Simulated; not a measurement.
# K4Mn2, a composed functional: a self-consistent calculation at fixed positions

Program: an electronic-structure code (development build), plane waves with its own PAW datasets. The cell is a known structure type with other elements put in, at an estimated volume. It was generated, and needn't be a real material.

## Input

Lengths are in Å, energies in eV and positions fractional. Keys for the starting density, mixing and convergence are left out.

```yaml
crystal:
  lattice:
    - [3.269861, 5.657851, 0.0]
    - [3.269861, -5.657851, 0.0]
    - [0.0, 0.0, -6.896435]
  atoms:
    - { symbol: K, position: [0.6667, 0.3333, 0.75], spin: 0.0 }
    - { symbol: K, position: [0.3333, 0.6667, 0.25], spin: 0.0 }
    - { symbol: Mn, position: [0.3333, 0.6667, 0.75], spin: 4.5 }
    - { symbol: Mn, position: [0.6667, 0.3333, 0.25], spin: -4.5 }
    - { symbol: K, position: [0.0, 0.0, 0.0], spin: 0.0 }
    - { symbol: K, position: [0.0, 0.0, 0.5], spin: 0.0 }
kpoints:
  mp_grid: { grid: [2, 2, 2], shift: [0, 0, 0] }
magnetization:
  spin_polarized: true
scf:
  occupations: { method: fermi_dirac }
hamiltonian:
  pseudopotentials: { kind: paw }
  xc:
    exchange: pbe
    correlation: pbe
    exx: { coeff: 0.204, omega: 0.162 }
basis:
  ecutwfc: 420
```

## Result

The hybrid ran on the mesh above. Its free energy and density were then corrected to a 3×3×3 mesh, by adding the change that a PBE run showed between the two meshes.

- Free energy: -13946.3498 eV per cell, -2324.3916 eV per atom (its zero depends on the PAW datasets)
- Valence electrons: 66
- k-points at the start of the run: 6
- Spin: collinear
- Total spin moment of the cell: about -1.3 μB

Electrons near each atom are the smooth valence density's integral over a sphere (radii in Å: K 1.40, Mn 1.40). The spheres may overlap, only waves up to 11 Å⁻¹ are summed, and the values aren't ionic charges. The spin moments are the program's own, from other spheres that don't overlap.

| Atom | Electrons | Spin moment, μB |
|---|---|---|
| K 1 | 7.84 | -0.04 |
| K 2 | 7.84 | -0.03 |
| Mn 3 | 13.58 | 4.84 |
| Mn 4 | 13.54 | -5.17 |
| K 5 | 7.83 | -0.02 |
| K 6 | 7.83 | -0.02 |

Long-wave Fourier components of the smooth valence density, as its integral over the cell times exp(-iG·r), in electrons:

| h k l | d, Å | Re | Im |
|---|---|---|---|
| 0 0 1 | 6.896 | 0.00 | -0.10 |
| 0 1 0 | 5.662 | -6.01 | -0.03 |
| 1 0 0 | 5.662 | -6.01 | 0.03 |
| 1 -1 0 | 5.658 | -6.04 | -0.03 |
| 0 1 1 | 4.376 | -9.87 | 0.00 |
| 0 1 -1 | 4.376 | 9.87 | 0.00 |
| 1 0 1 | 4.376 | 9.87 | 0.00 |
| 1 0 -1 | 4.376 | -9.87 | 0.00 |
| 1 -1 1 | 4.374 | -9.87 | 0.00 |
| 1 -1 -1 | 4.374 | 9.87 | 0.00 |
| 0 0 2 | 3.448 | -21.9 | 0.00 |
| 1 1 0 | 3.270 | 42.8 | 0.00 |
| 2 -1 0 | 3.267 | 42.8 | 0.00 |
| 1 -2 0 | 3.267 | 42.8 | 0.00 |

This state isn't known to be the ground state.
